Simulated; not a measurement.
# OsAlF4, HSE06: a self-consistent calculation at fixed positions

Program: an electronic-structure code (development build), plane waves with its own PAW datasets. The cell is a known structure type with other elements put in, at an estimated volume. It was generated, and needn't be a real material.

## Input

Lengths are in Å, energies in eV and positions fractional. Keys for the starting density, mixing and convergence are left out.

```yaml
crystal:
  lattice:
    - [3.248508, 0.0, 0.0]
    - [0.0, 3.248508, 0.0]
    - [0.0, 0.0, 5.599251]
  atoms:
    - { symbol: Os, position: [0.5, 0.5, 0.5] }
    - { symbol: Al, position: [0.0, 0.0, 0.0] }
    - { symbol: F, position: [0.5, 0.0, 0.0] }
    - { symbol: F, position: [0.0, 0.5, 0.0] }
    - { symbol: F, position: [0.0, 0.0, 0.277] }
    - { symbol: F, position: [0.0, 0.0, 0.723] }
kpoints:
  mp_grid: { grid: [4, 4, 2], shift: [0, 0, 0] }
magnetization:
  spin_polarized: false
scf:
  occupations: { method: fermi_dirac }
hamiltonian:
  pseudopotentials: { kind: paw }
  xc: hse06
basis:
  ecutwfc: 420
```

## Result

The hybrid ran on the mesh above. Its free energy and density were then corrected to a 6×6×3 mesh, by adding the change that a PBE run showed between the two meshes.

- Free energy: -15150.0120 eV per cell, -2525.0020 eV per atom (its zero depends on the PAW datasets)
- Valence electrons: 47
- k-points at the start of the run: 12
- Spin: not polarised

Electrons near each atom are the smooth valence density's integral over a sphere (radii in Å: Os 1.40, Al 1.40, F 0.96). The spheres may overlap, only waves up to 11 Å⁻¹ are summed, and the values aren't ionic charges.

| Atom | Electrons |
|---|---|
| Os 1 | 14.19 |
| Al 2 | 10.13 |
| F 3 | 7.03 |
| F 4 | 7.03 |
| F 5 | 6.89 |
| F 6 | 6.89 |

Long-wave Fourier components of the smooth valence density, as its integral over the cell times exp(-iG·r), in electrons:

| h k l | d, Å | Re | Im |
|---|---|---|---|
| 0 0 1 | 5.599 | -0.56 | 0.00 |
| 0 1 0 | 3.248 | 2.16 | 0.00 |
| 1 0 0 | 3.248 | 2.16 | 0.00 |
| 0 1 1 | 2.810 | 7.15 | 0.00 |
| 0 1 -1 | 2.810 | 7.15 | 0.00 |
| 1 0 1 | 2.810 | 7.15 | 0.00 |
| 1 0 -1 | 2.810 | 7.15 | 0.00 |
| 0 0 2 | 2.800 | 9.24 | 0.00 |
| 1 1 0 | 2.297 | 6.65 | 0.00 |
| 1 -1 0 | 2.297 | 6.65 | 0.00 |
| 1 1 1 | 2.125 | -15.9 | 0.00 |
| 1 1 -1 | 2.125 | -15.9 | 0.00 |
| 1 -1 1 | 2.125 | -15.9 | 0.00 |
| 1 -1 -1 | 2.125 | -15.9 | 0.00 |

This state isn't known to be the ground state.
